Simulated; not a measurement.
# Mg2Na2Sb2SiGa2Er3Mn3, r2SCAN: a self-consistent calculation at fixed positions

Program: an electronic-structure code (development build), plane waves with its own PAW datasets. The cell is a stack of two films. It was generated, and needn't be a real material.

## Input

Lengths are in Å, energies in eV and positions fractional. Keys for the starting density, mixing and convergence are left out.

```yaml
crystal:
  lattice:
    - [7.484977, -0.044972, -0.071636]
    - [-0.027405, 4.509808, 0.00295]
    - [-0.11287, 0.007628, 11.835128]
  atoms:
    - { symbol: Mg, position: [0.811634, 0.335657, 0.108671] }
    - { symbol: Mg, position: [0.809186, 0.81493, 0.339401] }
    - { symbol: Na, position: [0.46806, 0.789493, 0.11537] }
    - { symbol: Na, position: [0.154236, 0.333622, 0.355551] }
    - { symbol: Sb, position: [0.036727, 0.887502, 0.124013] }
    - { symbol: Sb, position: [0.613074, 0.376565, 0.339139] }
    - { symbol: Si, position: [0.242431, 0.884025, 0.899509] }
    - { symbol: Ga, position: [0.258959, 0.416236, 0.578265] }
    - { symbol: Ga, position: [0.761385, 0.415365, 0.733245] }
    - { symbol: Er, position: [0.437953, 0.872889, 0.690854] }
    - { symbol: Er, position: [0.986373, 0.866303, 0.632382] }
    - { symbol: Er, position: [0.815107, 0.906489, 0.910403] }
    - { symbol: Mn, position: [0.609546, 0.40574, 0.579939] }
    - { symbol: Mn, position: [0.145653, 0.398112, 0.787865] }
    - { symbol: Mn, position: [0.48247, 0.403065, 0.913344] }
kpoints:
  mp_grid: { grid: [3, 4, 2], shift: [0.0, 0.0, 0.0] }
magnetization:
  spin_polarized: false
scf:
  occupations: { method: fermi_dirac }
  lower_state_search: standard
hamiltonian:
  pseudopotentials: { kind: paw }
  xc: r2scan
basis:
  ecutwfc: 500
```

## Result

- Free energy: -76043.5729 eV per cell, -5069.5715 eV per atom (its zero depends on the PAW datasets)
- Energy extrapolated to zero smearing: -76042.7927 eV per cell
- Valence electrons: 209
- k-points at the start of the run: 14
- Spin: not polarised

Electrons near each atom are the smooth valence density's integral over a sphere (radii in Å: Mg 1.40, Na 1.40, Sb 1.40, Si 1.40, Ga 1.40, Er 1.40, Mn 1.40). The spheres may overlap, only waves up to 11 Å⁻¹ are summed, and the values aren't ionic charges.

| Atom | Electrons |
|---|---|
| Mg 1 | 8.92 |
| Mg 2 | 8.96 |
| Na 3 | 8.24 |
| Na 4 | 8.20 |
| Sb 5 | 13.21 |
| Sb 6 | 13.21 |
| Si 7 | 3.02 |
| Ga 8 | 12.08 |
| Ga 9 | 12.35 |
| Er 10 | 19.98 |
| Er 11 | 19.91 |
| Er 12 | 19.93 |
| Mn 13 | 14.48 |
| Mn 14 | 14.17 |
| Mn 15 | 13.95 |

Long-wave Fourier components of the smooth valence density, as its integral over the cell times exp(-iG·r), in electrons:

| h k l | d, Å | Re | Im |
|---|---|---|---|
| 0 0 1 | 11.834 | -4.28 | 47.1 |
| 1 0 0 | 7.484 | -0.22 | 19.9 |
| 1 0 -1 | 6.380 | -3.20 | 15.8 |
| 1 0 1 | 6.271 | 16.7 | 4.83 |
| 0 0 2 | 5.917 | -18.8 | -19.7 |
| 1 0 -2 | 4.685 | 10.3 | 10.7 |
| 1 0 2 | 4.599 | -18.4 | -4.05 |
| 0 1 0 | 4.510 | -11.5 | 5.25 |
| 0 1 1 | 4.215 | 12.5 | 6.57 |
| 0 1 -1 | 4.212 | 22.5 | 11.5 |
| 0 0 3 | 3.945 | 29.1 | 10.5 |
| 1 -1 0 | 3.883 | 30.3 | -9.42 |
| 1 1 0 | 3.842 | 23.1 | 19.6 |
| 2 0 0 | 3.742 | 9.07 | 0.01 |

This state isn't known to be the ground state.
